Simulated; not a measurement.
# Te4Sm4, PBE: a self-consistent calculation at fixed positions

Program: an electronic-structure code (development build), plane waves with its own PAW datasets. The cell is strained, with displaced atoms. It was generated, and needn't be a real material.

## Input

Lengths are in Å, energies in eV and positions fractional. Keys for the starting density, mixing and convergence are left out.

```yaml
crystal:
  lattice:
    - [-3.295135, 0.00181, 3.302677]
    - [3.30122, -6.606042, 3.305141]
    - [3.299044, 6.607487, 3.310206]
  atoms:
    - { symbol: Te, position: [0.996149, 0.293866, 0.746816] }
    - { symbol: Te, position: [0.0867, 0.750214, 0.277395] }
    - { symbol: Te, position: [0.545981, 0.261872, 0.289198] }
    - { symbol: Te, position: [0.500366, 0.742432, 0.794612] }
    - { symbol: Sm, position: [0.014014, 0.02103, 0.070633] }
    - { symbol: Sm, position: [0.02731, 0.523861, 0.509273] }
    - { symbol: Sm, position: [0.573472, 0.98576, 0.483609] }
    - { symbol: Sm, position: [0.589833, 0.546354, 0.993371] }
kpoints:
  mp_grid: { grid: [4, 3, 3], shift: [0.0, 0.5, 0.5] }
magnetization:
  spin_polarized: false
scf:
  occupations: { method: fermi_dirac }
  lower_state_search: "off"
hamiltonian:
  pseudopotentials: { kind: paw }
  xc: pbe
basis:
  ecutwfc: 420
```

## Result

- Free energy: -60890.3239 eV per cell, -7611.2905 eV per atom (its zero depends on the PAW datasets)
- Energy extrapolated to zero smearing: -60888.5898 eV per cell
- Valence electrons: 128
- k-points at the start of the run: 19
- Spin: not polarised

Electrons near each atom are the smooth valence density's integral over a sphere (radii in Å: Te 1.40, Sm 1.40). The spheres may overlap, only waves up to 11 Å⁻¹ are summed, and the values aren't ionic charges.

| Atom | Electrons |
|---|---|
| Te 1 | 14.18 |
| Te 2 | 14.26 |
| Te 3 | 14.21 |
| Te 4 | 14.27 |
| Sm 5 | 13.66 |
| Sm 6 | 13.69 |
| Sm 7 | 13.67 |
| Sm 8 | 13.79 |

Long-wave Fourier components of the smooth valence density, as the integral over the cell of the density times exp(-iG·r), in electrons:

| h k l | d, Å | Re | Im |
|---|---|---|---|
| 0 0 1 | 7.631 | -3.60 | -6.03 |
| 0 1 0 | 7.628 | -5.20 | 6.15 |
| 0 1 -1 | 6.607 | -0.14 | 16.4 |
| 0 1 1 | 4.672 | -1.19 | -6.83 |
| 1 0 0 | 4.665 | 1.54 | 6.05 |
| 0 1 -2 | 3.985 | 7.14 | 11.8 |
| 1 0 1 | 3.985 | -5.98 | 0.31 |
| 0 2 -1 | 3.984 | 3.20 | -5.05 |
| 1 1 0 | 3.983 | 5.07 | -5.35 |
| 1 -1 0 | 3.978 | -10.2 | 4.93 |
| 1 0 -1 | 3.976 | 0.15 | 4.16 |
| 0 0 2 | 3.815 | -3.57 | 8.43 |
| 0 2 0 | 3.814 | -3.97 | -3.24 |
| 1 -1 1 | 3.812 | -0.05 | 0.62 |

This state isn't known to be the ground state. Spin polarisation was switched off, and a magnetic state may lie much lower.
